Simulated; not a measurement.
# Sn4Ni4Y4, r2SCAN: a self-consistent calculation at fixed positions

Program: an electronic-structure code (development build), plane waves with its own PAW datasets. The cell is strained, with displaced atoms. It was generated, and needn't be a real material.

## Input

Lengths are in Å, energies in eV and positions fractional. Keys for the starting density, mixing and convergence are left out.

```yaml
crystal:
  lattice:
    - [7.022825, -0.105129, 0.100525]
    - [-0.065488, 4.431079, -0.036121]
    - [0.108255, -0.062445, 7.674235]
  atoms:
    - { symbol: Sn, position: [0.33577, 0.32554, 0.423604] }
    - { symbol: Sn, position: [0.186228, 0.748097, 0.932138] }
    - { symbol: Sn, position: [0.797946, 0.281151, 0.068605] }
    - { symbol: Sn, position: [0.682365, 0.759346, 0.570055] }
    - { symbol: Ni, position: [0.228254, 0.194014, 0.068319] }
    - { symbol: Ni, position: [0.250164, 0.722541, 0.578482] }
    - { symbol: Ni, position: [0.708194, 0.264787, 0.399504] }
    - { symbol: Ni, position: [0.795859, 0.710952, 0.882371] }
    - { symbol: "Y", position: [0.987431, 0.268065, 0.726175] }
    - { symbol: "Y", position: [0.482461, 0.734965, 0.238115] }
    - { symbol: "Y", position: [0.516218, 0.267719, 0.77288] }
    - { symbol: "Y", position: [0.025504, 0.788099, 0.310869] }
kpoints:
  mp_grid: { grid: [3, 4, 3], shift: [0.5, 0.0, 0.0] }
magnetization:
  spin_polarized: false
scf:
  occupations: { method: fermi_dirac }
  lower_state_search: "off"
hamiltonian:
  pseudopotentials: { kind: paw }
  xc: r2scan
basis:
  ecutwfc: 500
```

## Result

- Free energy: -62979.2810 eV per cell, -5248.2734 eV per atom (its zero depends on the PAW datasets)
- Energy extrapolated to zero smearing: -62979.1931 eV per cell
- Valence electrons: 172
- k-points at the start of the run: 19
- Spin: not polarised

Electrons near each atom are the smooth valence density's integral over a sphere (radii in Å: Sn 1.40, Ni 1.38, Y 1.40). The spheres may overlap, only waves up to 11 Å⁻¹ are summed, and the values aren't ionic charges.

| Atom | Electrons |
|---|---|
| Sn 1 | 12.80 |
| Sn 2 | 12.60 |
| Sn 3 | 12.48 |
| Sn 4 | 12.63 |
| Ni 5 | 17.81 |
| Ni 6 | 17.92 |
| Ni 7 | 17.78 |
| Ni 8 | 17.81 |
| Y 9 | 8.97 |
| Y 10 | 9.08 |
| Y 11 | 8.93 |
| Y 12 | 8.90 |

Long-wave Fourier components of the smooth valence density, as its integral over the cell times exp(-iG·r), in electrons:

| h k l | d, Å | Re | Im |
|---|---|---|---|
| 0 0 1 | 7.671 | -3.26 | 2.42 |
| 1 0 0 | 7.018 | -0.32 | -0.87 |
| 1 0 1 | 5.252 | 15.6 | 5.10 |
| 1 0 -1 | 5.107 | 23.2 | -7.92 |
| 0 1 0 | 4.429 | -9.66 | 1.51 |
| 0 1 -1 | 3.862 | 28.7 | -1.56 |
| 0 0 2 | 3.836 | 24.7 | 9.48 |
| 0 1 1 | 3.810 | -15.8 | -10.2 |
| 1 -1 0 | 3.796 | -2.48 | -12.4 |
| 1 1 0 | 3.697 | 9.52 | 2.13 |
| 2 0 0 | 3.509 | -54.4 | -4.38 |
| 1 -1 1 | 3.442 | 14.2 | -9.23 |
| 1 0 2 | 3.406 | -22.7 | -10.4 |
| 1 -1 -1 | 3.365 | 14.7 | -12.9 |

This state isn't known to be the ground state.
